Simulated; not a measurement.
# Bi4Te3I, r2SCAN: a self-consistent calculation at fixed positions

Program: an electronic-structure code (development build), plane waves with its own PAW datasets. The cell is a crystal's, with a point defect. It was generated, and needn't be a real material.

## Input

Lengths are in Å, energies in eV and positions fractional. Keys for the starting density, mixing and convergence are left out.

```yaml
crystal:
  lattice:
    - [4.75422, -0.007865, 0.030682]
    - [-2.383921, 4.002481, 0.082522]
    - [-2.283132, 1.691263, 14.553705]
  atoms:
    - { symbol: Bi, position: [0.654148, 0.297053, 0.157305] }
    - { symbol: Bi, position: [0.290687, 0.717244, 0.855179] }
    - { symbol: Bi, position: [0.132118, 0.818378, 0.449941] }
    - { symbol: Bi, position: [0.878801, 0.170659, 0.56179] }
    - { symbol: Te, position: [0.009606, 0.000514, 0.005496] }
    - { symbol: Te, position: [0.43654, 0.546205, 0.292325] }
    - { symbol: Te, position: [0.552456, 0.376596, 0.722871] }
    - { symbol: I, position: [0.205536, 0.762849, 0.648419] }
kpoints:
  mp_grid: { grid: [5, 5, 2], shift: [0.0, 0.5, 0.0] }
magnetization:
  spin_polarized: false
scf:
  occupations: { method: gaussian, width: 0.2849 }
  lower_state_search: "off"
hamiltonian:
  pseudopotentials: { kind: paw }
  xc: r2scan
total_charge: 2
basis:
  ecutwfc: 500
```

## Result

- Free energy: -78170.6096 eV per cell, -9771.3262 eV per atom (its zero depends on the PAW datasets)
- Energy extrapolated to zero smearing: -78170.5241 eV per cell
- Valence electrons: 123
- k-points at the start of the run: 26
- Spin: not polarised

Electrons near each atom are the smooth valence density's integral over a sphere (radii in Å: Bi 1.40, Te 1.40, I 1.40). The spheres may overlap, only waves up to 11 Å⁻¹ are summed, and the values aren't ionic charges.

| Atom | Electrons |
|---|---|
| Bi 1 | 12.45 |
| Bi 2 | 12.52 |
| Bi 3 | 12.69 |
| Bi 4 | 12.83 |
| Te 5 | 13.84 |
| Te 6 | 13.87 |
| Te 7 | 14.07 |
| I 8 | 15.22 |

Long-wave Fourier components of the smooth valence density, as its integral over the cell times exp(-iG·r), in electrons:

| h k l | d, Å | Re | Im |
|---|---|---|---|
| 0 0 1 | 14.523 | -11.3 | 13.4 |
| 0 0 2 | 7.261 | -4.35 | -13.8 |
| 0 0 3 | 4.841 | 8.14 | 4.82 |
| 1 -1 -1 | 4.080 | 8.38 | 14.9 |
| 1 0 0 | 4.074 | -0.67 | -15.3 |
| 1 -1 0 | 4.012 | -7.69 | -10.8 |
| 1 0 -1 | 3.983 | -14.8 | 0.82 |
| 0 1 1 | 3.964 | -4.32 | -2.25 |
| 0 1 0 | 3.961 | -2.64 | 7.90 |
| 1 0 1 | 3.866 | 7.14 | 11.1 |
| 1 -1 -2 | 3.848 | 12.1 | -4.12 |
| 0 1 2 | 3.701 | 14.0 | -1.16 |
| 0 1 -1 | 3.693 | 11.6 | -10.3 |
| 1 -1 1 | 3.685 | 15.8 | -14.1 |

This state isn't known to be the ground state.
